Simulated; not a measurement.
# Zr2Ti2As2, a composed functional: a self-consistent calculation at fixed positions

Program: an electronic-structure code (development build), plane waves with its own PAW datasets. The cell matches entry 4000091 of the Crystallography Open Database, at 1.020 times its volume per atom.

## Input

Lengths are in Å, energies in eV and positions fractional. Keys for the starting density, mixing and convergence are left out.

```yaml
crystal:
  lattice:
    - [0.0, 3.81807, 0.0]
    - [3.81807, 0.0, 0.0]
    - [1.909035, 1.909035, -7.450309]
  atoms:
    - { symbol: Zr, position: [0.32097, 0.32097, 0.35806] }
    - { symbol: Zr, position: [0.67903, 0.67903, 0.64194] }
    - { symbol: Ti, position: [0.5, 0.0, 0.0] }
    - { symbol: Ti, position: [0.0, 0.5, 0.0] }
    - { symbol: As, position: [0.13029, 0.13029, 0.73942] }
    - { symbol: As, position: [0.86971, 0.86971, 0.26058] }
kpoints:
  mp_grid: { grid: [3, 3, 2], shift: [0, 0, 0] }
magnetization:
  spin_polarized: false
scf:
  occupations: { method: fermi_dirac }
hamiltonian:
  pseudopotentials: { kind: paw }
  xc:
    exchange: pbe
    correlation: pbe
    exx: { coeff: 0.436, omega: 0.102 }
basis:
  ecutwfc: 420
```

## Result

The hybrid ran on the mesh above. Its free energy and density were then corrected to a 5×5×3 mesh, by adding the change that a PBE run showed between the two meshes.

- Free energy: -23096.3350 eV per cell, -3849.3892 eV per atom (its zero depends on the PAW datasets)
- Valence electrons: 78
- k-points at the start of the run: 8
- Spin: not polarised

Electrons near each atom are the smooth valence density's integral over a sphere (radii in Å: Zr 1.40, Ti 1.40, As 1.40). The spheres may overlap, only waves up to 11 Å⁻¹ are summed, and the values aren't ionic charges.

| Atom | Electrons |
|---|---|
| Zr 1 | 9.93 |
| Zr 2 | 9.93 |
| Ti 3 | 11.01 |
| Ti 4 | 11.01 |
| As 5 | 14.45 |
| As 6 | 14.45 |

Long-wave Fourier components of the smooth valence density, as its integral over the cell times exp(-iG·r), in electrons:

| h k l | d, Å | Re | Im |
|---|---|---|---|
| 0 0 1 | 7.450 | 6.86 | 0.00 |
| 0 0 2 | 3.725 | -8.59 | 0.00 |
| 0 1 0 | 3.699 | 9.13 | 0.00 |
| 0 1 1 | 3.699 | 9.13 | 0.00 |
| 1 0 0 | 3.699 | 9.13 | 0.00 |
| 1 0 1 | 3.699 | 9.13 | 0.00 |
| 0 1 2 | 3.027 | -4.27 | 0.00 |
| 0 1 -1 | 3.027 | -4.30 | 0.00 |
| 1 0 2 | 3.027 | -4.27 | 0.00 |
| 1 0 -1 | 3.027 | -4.30 | 0.00 |
| 1 1 1 | 2.700 | 15.7 | 0.00 |
| 1 -1 0 | 2.700 | 16.0 | 0.00 |
| 1 1 0 | 2.538 | -19.4 | 0.00 |
| 1 1 2 | 2.538 | -19.4 | 0.00 |

This state isn't known to be the ground state.
